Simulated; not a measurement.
# YbIn5Co, r2SCAN: a self-consistent calculation at fixed positions

Program: an electronic-structure code (development build), plane waves with its own PAW datasets. The cell is strained, with displaced atoms. It was generated, and needn't be a real material.

## Input

Lengths are in Å, energies in eV and positions fractional. Keys for the starting density, mixing and convergence are left out.

```yaml
crystal:
  lattice:
    - [4.625532, -0.017071, 0.024442]
    - [-0.017071, 4.577614, -0.005885]
    - [0.03985, -0.009595, 7.468211]
  atoms:
    - { symbol: Yb, position: [0.991505, 0.017747, 0.985014] }
    - { symbol: In, position: [0.559336, 0.469441, 0.026657] }
    - { symbol: In, position: [0.45205, 0.984341, 0.316289] }
    - { symbol: In, position: [0.017082, 0.44731, 0.301002] }
    - { symbol: In, position: [0.518818, 0.990249, 0.673411] }
    - { symbol: In, position: [0.005891, 0.473284, 0.691224] }
    - { symbol: Co, position: [0.014471, 0.027883, 0.492149] }
kpoints:
  mp_grid: { grid: [4, 4, 3], shift: [0.5, 0.0, 0.5] }
magnetization:
  spin_polarized: false
scf:
  occupations: { method: fermi_dirac, width: 0.0396 }
  lower_state_search: standard
hamiltonian:
  pseudopotentials: { kind: paw }
  xc: r2scan
basis:
  ecutwfc: 500
```

## Result

- Free energy: -46997.2840 eV per cell, -6713.8977 eV per atom (its zero depends on the PAW datasets)
- Energy extrapolated to zero smearing: -46997.2732 eV per cell
- Valence electrons: 106
- k-points at the start of the run: 24
- Spin: not polarised

Electrons near each atom are the smooth valence density's integral over a sphere (radii in Å: Yb 1.40, In 1.40, Co 1.39). The spheres may overlap, only waves up to 11 Å⁻¹ are summed, and the values aren't ionic charges.

| Atom | Electrons |
|---|---|
| Yb 1 | 22.10 |
| In 2 | 11.51 |
| In 3 | 11.61 |
| In 4 | 11.61 |
| In 5 | 11.55 |
| In 6 | 11.54 |
| Co 7 | 16.86 |

Long-wave Fourier components of the smooth valence density, as its integral over the cell times exp(-iG·r), in electrons:

| h k l | d, Å | Re | Im |
|---|---|---|---|
| 0 0 1 | 7.468 | -0.51 | -1.17 |
| 1 0 0 | 4.625 | 25.9 | 0.14 |
| 0 1 0 | 4.577 | 25.3 | -10.1 |
| 1 0 1 | 3.951 | -6.11 | 9.03 |
| 1 0 -1 | 3.914 | 1.25 | 4.34 |
| 0 1 -1 | 3.907 | -5.04 | -2.60 |
| 0 1 1 | 3.898 | -7.61 | 1.67 |
| 0 0 2 | 3.734 | 15.6 | 0.53 |
| 1 -1 0 | 3.266 | 5.67 | 4.56 |
| 1 1 0 | 3.242 | 6.30 | -11.5 |
| 1 -1 1 | 3.002 | 19.2 | -4.34 |
| 1 -1 -1 | 2.982 | 22.8 | -3.52 |
| 1 1 1 | 2.980 | 18.6 | 2.33 |
| 1 1 -1 | 2.967 | 26.6 | 3.55 |

This state isn't known to be the ground state.
